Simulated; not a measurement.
# NiCr2Se4, PBE: a self-consistent calculation at fixed positions

Program: an electronic-structure code (development build), plane waves with its own PAW datasets. The cell is a known structure type with other elements put in, then strained and with its atoms displaced. It was generated, and needn't be a real material.

## Input

Lengths are in Å, energies in eV and positions fractional. Keys for the starting density, mixing and convergence are left out.

```yaml
crystal:
  lattice:
    - [-0.000272, 3.653775, 0.001527]
    - [6.347207, -0.000473, -0.000642]
    - [-3.06407, 1.824629, -5.948762]
  atoms:
    - { symbol: Ni, position: [0.494777, 0.511135, 0.985853] }
    - { symbol: Cr, position: [0.243333, 0.770849, 0.523152] }
    - { symbol: Cr, position: [0.723937, 0.229387, 0.481824] }
    - { symbol: Se, position: [0.877902, 0.467825, 0.255554] }
    - { symbol: Se, position: [0.133681, 0.528766, 0.720628] }
    - { symbol: Se, position: [0.355778, 0.960838, 0.252122] }
    - { symbol: Se, position: [0.601078, 0.054546, 0.762853] }
kpoints:
  mp_grid: { grid: [5, 3, 3], shift: [0.5, 0.0, 0.5] }
magnetization:
  spin_polarized: false
scf:
  occupations: { method: fermi_dirac }
  lower_state_search: "off"
hamiltonian:
  pseudopotentials: { kind: paw }
  xc: pbe
basis:
  ecutwfc: 420
```

## Result

- Free energy: -34472.3755 eV per cell, -4924.6251 eV per atom (its zero depends on the PAW datasets)
- Energy extrapolated to zero smearing: -34472.1653 eV per cell
- Valence electrons: 110
- k-points at the start of the run: 23
- Spin: not polarised

Electrons near each atom are the smooth valence density's integral over a sphere (radii in Å: Ni 1.38, Cr 1.40, Se 1.40). The spheres may overlap, only waves up to 11 Å⁻¹ are summed, and the values aren't ionic charges.

| Atom | Electrons |
|---|---|
| Ni 1 | 17.39 |
| Cr 2 | 13.25 |
| Cr 3 | 13.31 |
| Se 4 | 14.98 |
| Se 5 | 15.09 |
| Se 6 | 15.04 |
| Se 7 | 15.00 |

Long-wave Fourier components of the smooth valence density, as its integral over the cell times exp(-iG·r), in electrons:

| h k l | d, Å | Re | Im |
|---|---|---|---|
| 0 0 1 | 5.950 | -10.2 | 1.57 |
| 0 1 0 | 5.643 | -13.9 | -0.46 |
| 0 1 -1 | 5.557 | -15.1 | 2.06 |
| 1 0 0 | 3.494 | -16.1 | -3.50 |
| 1 0 1 | 3.492 | -12.3 | -2.35 |
| 0 1 1 | 3.392 | -13.9 | -1.06 |
| 0 1 -2 | 3.336 | -17.9 | -0.56 |
| 0 2 -1 | 3.173 | 10.3 | -1.71 |
| 1 -1 1 | 3.167 | 11.2 | 2.56 |
| 1 1 0 | 3.166 | 9.74 | 0.81 |
| 0 0 2 | 2.975 | -11.0 | 0.72 |
| 0 2 0 | 2.822 | 32.3 | -3.09 |
| 1 -1 0 | 2.807 | -39.7 | -3.06 |
| 1 1 1 | 2.805 | -38.1 | -2.31 |

This state isn't known to be the ground state.
